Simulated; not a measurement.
# CeAu2In, PBE: a self-consistent calculation at fixed positions

Program: an electronic-structure code (development build), plane waves with its own PAW datasets. The cell is strained, with displaced atoms. It was generated, and needn't be a real material.

## Input

Lengths are in Å, energies in eV and positions fractional. Keys for the starting density, mixing and convergence are left out.

```yaml
crystal:
  lattice:
    - [0.043003, 3.501476, 3.536632]
    - [3.614737, 0.003845, 3.575791]
    - [3.589453, 3.51535, 0.02913]
  atoms:
    - { symbol: Ce, position: [0.016024, 0.003934, 0.970942] }
    - { symbol: Au, position: [0.257881, 0.259036, 0.250518] }
    - { symbol: Au, position: [0.767927, 0.73243, 0.728494] }
    - { symbol: In, position: [0.472678, 0.519667, 0.515652] }
kpoints:
  mp_grid: { grid: [5, 5, 5], shift: [0.0, 0.0, 0.5] }
magnetization:
  spin_polarized: false
scf:
  occupations: { method: fermi_dirac }
  lower_state_search: "off"
hamiltonian:
  pseudopotentials: { kind: paw }
  xc: pbe
basis:
  ecutwfc: 420
```

## Result

- Free energy: -38474.6082 eV per cell, -9618.6520 eV per atom (its zero depends on the PAW datasets)
- Energy extrapolated to zero smearing: -38474.4991 eV per cell
- Valence electrons: 63
- k-points at the start of the run: 63
- Spin: not polarised

Electrons near each atom are the smooth valence density's integral over a sphere (radii in Å: Ce 1.40, Au 1.40, In 1.40). The spheres may overlap, only waves up to 11 Å⁻¹ are summed, and the values aren't ionic charges.

| Atom | Electrons |
|---|---|
| Ce 1 | 9.36 |
| Au 2 | 17.89 |
| Au 3 | 17.89 |
| In 4 | 11.45 |

Long-wave Fourier components of the smooth valence density, as its integral over the cell times exp(-iG·r), in electrons:

| h k l | d, Å | Re | Im |
|---|---|---|---|
| 1 1 1 | 4.119 | 0.99 | 0.92 |
| 0 1 0 | 4.113 | -4.89 | 0.93 |
| 0 0 1 | 4.075 | -4.62 | 2.05 |
| 1 0 0 | 4.054 | -1.55 | -2.37 |
| 0 1 1 | 3.580 | -12.2 | -3.42 |
| 1 1 0 | 3.541 | -12.2 | 1.12 |
| 1 0 1 | 3.506 | -12.2 | 1.51 |
| 1 2 1 | 2.542 | 28.9 | -0.25 |
| 1 1 2 | 2.511 | 28.4 | 1.30 |
| 1 -1 0 | 2.499 | 28.2 | -0.49 |
| 0 1 -1 | 2.495 | 28.6 | -1.54 |
| 1 0 -1 | 2.494 | 28.0 | -2.01 |
| 2 1 1 | 2.488 | 28.4 | -0.71 |
| 1 2 2 | 2.166 | -7.36 | 1.42 |

This state isn't known to be the ground state.
